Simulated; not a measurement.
# Ca2O10RbTa3, a composed functional: a self-consistent calculation at fixed positions

Program: an electronic-structure code (development build), plane waves with its own PAW datasets. The cell is strained, with displaced atoms. It was generated, and needn't be a real material.

## Input

Lengths are in Å, energies in eV and positions fractional. Keys for the starting density, mixing and convergence are left out.

```yaml
crystal:
  lattice:
    - [4.00902, 0.045686, -0.06846]
    - [0.045686, 3.879066, -0.08437]
    - [-0.267004, -0.329055, 15.804375]
  atoms:
    - { symbol: Ca, position: [0.496524, 0.495191, 0.14646] }
    - { symbol: Ca, position: [0.50521, 0.506408, 0.856658] }
    - { symbol: O, position: [0.980189, 0.987719, 0.402898] }
    - { symbol: O, position: [0.010941, 0.006353, 0.597744] }
    - { symbol: O, position: [0.002217, 0.514742, 0.263539] }
    - { symbol: O, position: [0.486521, 0.995092, 0.265013] }
    - { symbol: O, position: [0.009549, 0.509468, 0.736436] }
    - { symbol: O, position: [0.509874, 0.996147, 0.736412] }
    - { symbol: O, position: [0.996621, 0.506841, 0.996073] }
    - { symbol: O, position: [0.498564, 0.992693, 0.000526] }
    - { symbol: O, position: [0.991096, 0.993056, 0.120032] }
    - { symbol: O, position: [0.000375, 0.017677, 0.878307] }
    - { symbol: Rb, position: [0.496058, 0.507442, 0.504542] }
    - { symbol: Ta, position: [0.985677, 0.990267, 0.999635] }
    - { symbol: Ta, position: [0.991633, 0.997339, 0.281606] }
    - { symbol: Ta, position: [0.003188, 0.009781, 0.718399] }
kpoints:
  mp_grid: { grid: [5, 5, 2], shift: [0.0, 0.0, 0.5] }
magnetization:
  spin_polarized: false
scf:
  occupations: { method: fermi_dirac }
  lower_state_search: "off"
hamiltonian:
  pseudopotentials: { kind: paw }
  xc: { exchange: { rpw86: 0.12, pbe: 0.88 }, correlation: lda }
basis:
  ecutwfc: 420
```

## Result

- Free energy: -42854.0638 eV per cell, -2678.3790 eV per atom (its zero depends on the PAW datasets)
- Energy extrapolated to zero smearing: -42854.0638 eV per cell
- Valence electrons: 128
- k-points at the start of the run: 25
- Spin: not polarised

Electrons near each atom are the smooth valence density's integral over a sphere (radii in Å: Ca 1.40, O 0.95, Rb 1.40, Ta 1.40). The spheres may overlap, only waves up to 11 Å⁻¹ are summed, and the values aren't ionic charges.

| Atom | Electrons |
|---|---|
| Ca 1 | 8.28 |
| Ca 2 | 8.28 |
| O 3 | 5.60 |
| O 4 | 5.63 |
| O 5 | 5.85 |
| O 6 | 5.79 |
| O 7 | 5.84 |
| O 8 | 5.78 |
| O 9 | 5.89 |
| O 10 | 5.82 |
| O 11 | 5.77 |
| O 12 | 5.76 |
| Rb 13 | 7.44 |
| Ta 14 | 12.23 |
| Ta 15 | 11.75 |
| Ta 16 | 11.72 |

Long-wave Fourier components of the smooth valence density, as its integral over the cell times exp(-iG·r), in electrons:

| h k l | d, Å | Re | Im |
|---|---|---|---|
| 0 0 1 | 15.787 | 19.4 | 0.37 |
| 0 0 2 | 7.893 | -12.9 | 0.05 |
| 0 0 3 | 5.262 | 12.6 | 1.25 |
| 1 0 0 | 4.006 | 26.8 | 1.10 |
| 0 0 4 | 3.947 | 24.9 | 0.04 |
| 1 0 -1 | 3.915 | 0.79 | 0.80 |
| 0 1 0 | 3.876 | 26.4 | 1.86 |
| 1 0 1 | 3.853 | 1.85 | 1.11 |
| 0 1 -1 | 3.801 | -0.21 | 0.51 |
| 0 1 1 | 3.728 | 2.45 | 0.14 |
| 1 0 -2 | 3.622 | -3.37 | 0.56 |
| 0 1 -2 | 3.538 | -3.82 | 0.45 |
| 1 0 2 | 3.526 | -5.42 | 1.40 |
| 0 1 2 | 3.423 | -4.56 | 0.48 |

This state isn't known to be the ground state.
